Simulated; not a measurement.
# EuCl2, r2SCAN +U: a self-consistent calculation at fixed positions

Program: an electronic-structure code (development build), plane waves with its own PAW datasets. The cell is a known structure type with other elements put in, at an estimated volume. It was generated, and needn't be a real material.

## Input

Lengths are in Å, energies in eV and positions fractional. Keys for the starting density, mixing and convergence are left out.

```yaml
crystal:
  lattice:
    - [0.0, 3.4636945, 3.4636945]
    - [3.4636945, 0.0, 3.4636945]
    - [3.4636945, 3.4636945, 0.0]
  atoms:
    - { symbol: Eu, position: [0.0, 0.0, 0.0], spin: 7.0 }
    - { symbol: Cl, position: [0.25, 0.25, 0.25] }
    - { symbol: Cl, position: [0.75, 0.75, 0.75] }
kpoints:
  mp_grid: { grid: [5, 5, 5], shift: [0.0, 0.0, 0.0] }
magnetization:
  spin_polarized: true
scf:
  occupations: { method: fermi_dirac }
hamiltonian:
  pseudopotentials: { kind: paw }
  xc: r2scan
  hubbard:
    projectors: all-electron-ortho-atomic
    sites: [{ species: Eu, l: f, u_eff: 4.74 }]
basis:
  ecutwfc: 500
```

## Result

- Free energy: -10955.4236 eV per cell, -3651.8079 eV per atom (its zero depends on the PAW datasets)
- Energy extrapolated to zero smearing: -10955.4236 eV per cell
- Valence electrons: 31
- k-points at the start of the run: 10
- Spin: collinear
- Total spin moment of the cell: about 7.0 μB

Electrons near each atom are the smooth valence density's integral over a sphere (radii in Å: Eu 1.40, Cl 1.28). The spheres may overlap, only waves up to 11 Å⁻¹ are summed, and the values aren't ionic charges. The spin moments are the program's own, from other spheres that don't overlap.

| Atom | Electrons | Spin moment, μB |
|---|---|---|
| Eu 1 | 14.79 | 6.92 |
| Cl 2 | 6.28 | -0.02 |
| Cl 3 | 6.28 | -0.02 |

Eigenvalues of the Hubbard occupation matrices (spin up; spin down):

- Eu 1 4f: 1.00 1.00 1.00 1.00 1.00 1.00 1.00; 0.00 0.00 0.00 0.00 0.00 0.00 0.00

Long-wave Fourier components of the smooth valence density, as the integral over the cell of the density times exp(-iG·r), in electrons:

| h k l | d, Å | Re | Im |
|---|---|---|---|
| 0 0 1 | 3.999 | 12.0 | 0.00 |
| 0 1 0 | 3.999 | 12.0 | 0.00 |
| 1 0 0 | 3.999 | 12.0 | 0.00 |
| 1 1 1 | 3.999 | 12.0 | 0.00 |
| 0 1 1 | 3.464 | 2.44 | 0.00 |
| 1 0 1 | 3.464 | 2.44 | 0.00 |
| 1 1 0 | 3.464 | 2.44 | 0.00 |
| 0 1 -1 | 2.449 | 13.0 | 0.00 |
| 1 0 -1 | 2.449 | 13.0 | 0.00 |
| 1 1 2 | 2.449 | 13.0 | 0.00 |
| 1 2 1 | 2.449 | 13.0 | 0.00 |
| 1 -1 0 | 2.449 | 13.0 | 0.00 |
| 2 1 1 | 2.449 | 13.0 | 0.00 |
| 0 1 2 | 2.089 | 6.54 | 0.00 |

This state isn't known to be the ground state.
